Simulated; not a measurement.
# Lu2Si4Ru4, r2SCAN: a self-consistent calculation at fixed positions

Program: an electronic-structure code (development build), plane waves with its own PAW datasets. The cell is a slab in vacuum. It was generated, and needn't be a real material.

## Input

Lengths are in Å, energies in eV and positions fractional. Keys for the starting density, mixing and convergence are left out.

```yaml
crystal:
  lattice:
    - [9.4605, 0.0, 0.0]
    - [0.801176, -5.607589, 0.0]
    - [0.0, 0.0, 15.931138]
  atoms:
    - { symbol: Lu, position: [0.197109, 0.081331, 0.046464] }
    - { symbol: Lu, position: [0.567413, 0.244495, 0.146519] }
    - { symbol: Si, position: [0.857004, 0.339643, 0.063391] }
    - { symbol: Si, position: [0.244092, 0.531169, 0.163268] }
    - { symbol: Si, position: [0.522191, 0.82658, 0.036803] }
    - { symbol: Si, position: [0.898671, 0.978129, 0.133342] }
    - { symbol: Ru, position: [0.026563, 0.631084, 0.073105] }
    - { symbol: Ru, position: [0.423586, 0.803468, 0.170897] }
    - { symbol: Ru, position: [0.34796, 0.546481, 0.025422] }
    - { symbol: Ru, position: [0.725428, 0.713584, 0.124152] }
kpoints:
  mp_grid: { grid: [2, 3, 1], shift: [0.0, 0.5, 0.0] }
magnetization:
  spin_polarized: false
scf:
  occupations: { method: fermi_dirac, width: 0.0733 }
  lower_state_search: "off"
hamiltonian:
  pseudopotentials: { kind: paw }
  xc: r2scan
basis:
  ecutwfc: 500
```

## Result

- Free energy: -55598.4746 eV per cell, -5559.8475 eV per atom (its zero depends on the PAW datasets)
- Energy extrapolated to zero smearing: -55598.3415 eV per cell
- Valence electrons: 130
- k-points at the start of the run: 4
- Spin: not polarised

Electrons near each atom are the smooth valence density's integral over a sphere (radii in Å: Lu 1.40, Si 1.40, Ru 1.40). The spheres may overlap, only waves up to 11 Å⁻¹ are summed, and the values aren't ionic charges.

| Atom | Electrons |
|---|---|
| Lu 1 | 22.59 |
| Lu 2 | 22.64 |
| Si 3 | 3.30 |
| Si 4 | 3.28 |
| Si 5 | 3.46 |
| Si 6 | 3.45 |
| Ru 7 | 15.03 |
| Ru 8 | 15.07 |
| Ru 9 | 15.01 |
| Ru 10 | 15.10 |

Long-wave Fourier components of the smooth valence density, as its integral over the cell times exp(-iG·r), in electrons:

| h k l | d, Å | Re | Im |
|---|---|---|---|
| 0 0 1 | 15.931 | 98.3 | -69.3 |
| 1 0 0 | 9.365 | -21.7 | -17.6 |
| 1 0 1 | 8.074 | -6.11 | 0.77 |
| 1 0 -1 | 8.074 | -10.5 | -40.2 |
| 0 0 2 | 7.966 | 31.8 | -89.2 |
| 1 0 2 | 6.068 | 18.1 | -8.03 |
| 1 0 -2 | 6.068 | 16.1 | -42.6 |
| 0 1 0 | 5.608 | -1.59 | 9.21 |
| 0 0 3 | 5.310 | -16.4 | -59.0 |
| 0 1 1 | 5.290 | 3.42 | 4.90 |
| 0 1 -1 | 5.290 | -8.11 | 6.94 |
| 1 1 0 | 5.142 | -1.57 | -0.17 |
| 1 1 1 | 4.894 | 0.71 | 0.13 |
| 1 1 -1 | 4.894 | -4.89 | -3.15 |

This state isn't known to be the ground state.
